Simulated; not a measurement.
# B2, a composed functional: a self-consistent calculation at fixed positions

Program: an electronic-structure code (development build), plane waves with its own PAW datasets. The system is an isolated atom, molecule or cluster in a periodic box.

## Input

Lengths are in Å, energies in eV and positions fractional. Keys for the starting density, mixing and convergence are left out.

```yaml
crystal:
  lattice:
    - [11.044939, 0.0, 0.0]
    - [0.0, 12.821683, 0.0]
    - [0.0, 0.0, 11.358389]
  atoms:
    - { symbol: B, position: [0.498723523, 0.431638681, 0.50307762], spin: 1.0 }
    - { symbol: B, position: [0.501276477, 0.568361319, 0.49692238], spin: 1.0 }
kpoints:
  mp_grid: { grid: [1, 1, 1], shift: [0.0, 0.0, 0.0] }
magnetization:
  spin_polarized: true
scf:
  occupations: { method: cold, width: 0.0261 }
hamiltonian:
  pseudopotentials: { kind: paw }
  xc: { exchange: { pbe: 0.84, rpbe: 0.16 }, correlation: pbesol }
basis:
  ecutwfc: 420
```

## Result

- Free energy: -304.2808 eV per cell, -152.1404 eV per atom (its zero depends on the PAW datasets)
- Energy extrapolated to zero smearing: -304.2808 eV per cell
- Valence electrons: 6
- k-points at the start of the run: 1 (the crystal's symmetry wasn't imposed)
- Spin: collinear
- Total spin moment of the cell: about 2.0 μB

Electrons near each atom are the smooth valence density's integral over a sphere (radii in Å: B 1.15). The spheres may overlap, only waves up to 11 Å⁻¹ are summed, and the values aren't ionic charges. The spin moments are the program's own, from other spheres that don't overlap.

| Atom | Electrons | Spin moment, μB |
|---|---|---|
| B 1 | 2.17 | 0.17 |
| B 2 | 2.19 | 0.44 |

Long-wave Fourier components of the smooth valence density, as its integral over the cell times exp(-iG·r), in electrons:

| h k l | d, Å | Re | Im |
|---|---|---|---|
| 0 1 0 | 12.822 | -5.20 | -0.01 |
| 0 0 1 | 11.358 | -5.59 | 0.00 |
| 1 0 0 | 11.045 | -5.57 | 0.00 |
| 0 1 1 | 8.502 | 4.89 | 0.01 |
| 0 1 -1 | 8.502 | 4.81 | 0.01 |
| 1 1 0 | 8.368 | 4.81 | 0.01 |
| 1 -1 0 | 8.368 | 4.85 | -0.01 |
| 1 0 1 | 7.918 | 5.20 | 0.00 |
| 1 0 -1 | 7.918 | 5.19 | 0.00 |
| 1 1 1 | 6.737 | -4.53 | -0.01 |
| 1 1 -1 | 6.737 | -4.46 | -0.01 |
| 1 -1 1 | 6.737 | -4.49 | 0.01 |
| 1 -1 -1 | 6.737 | -4.56 | 0.01 |
| 0 2 0 | 6.411 | 3.28 | 0.00 |

This state isn't known to be the ground state.
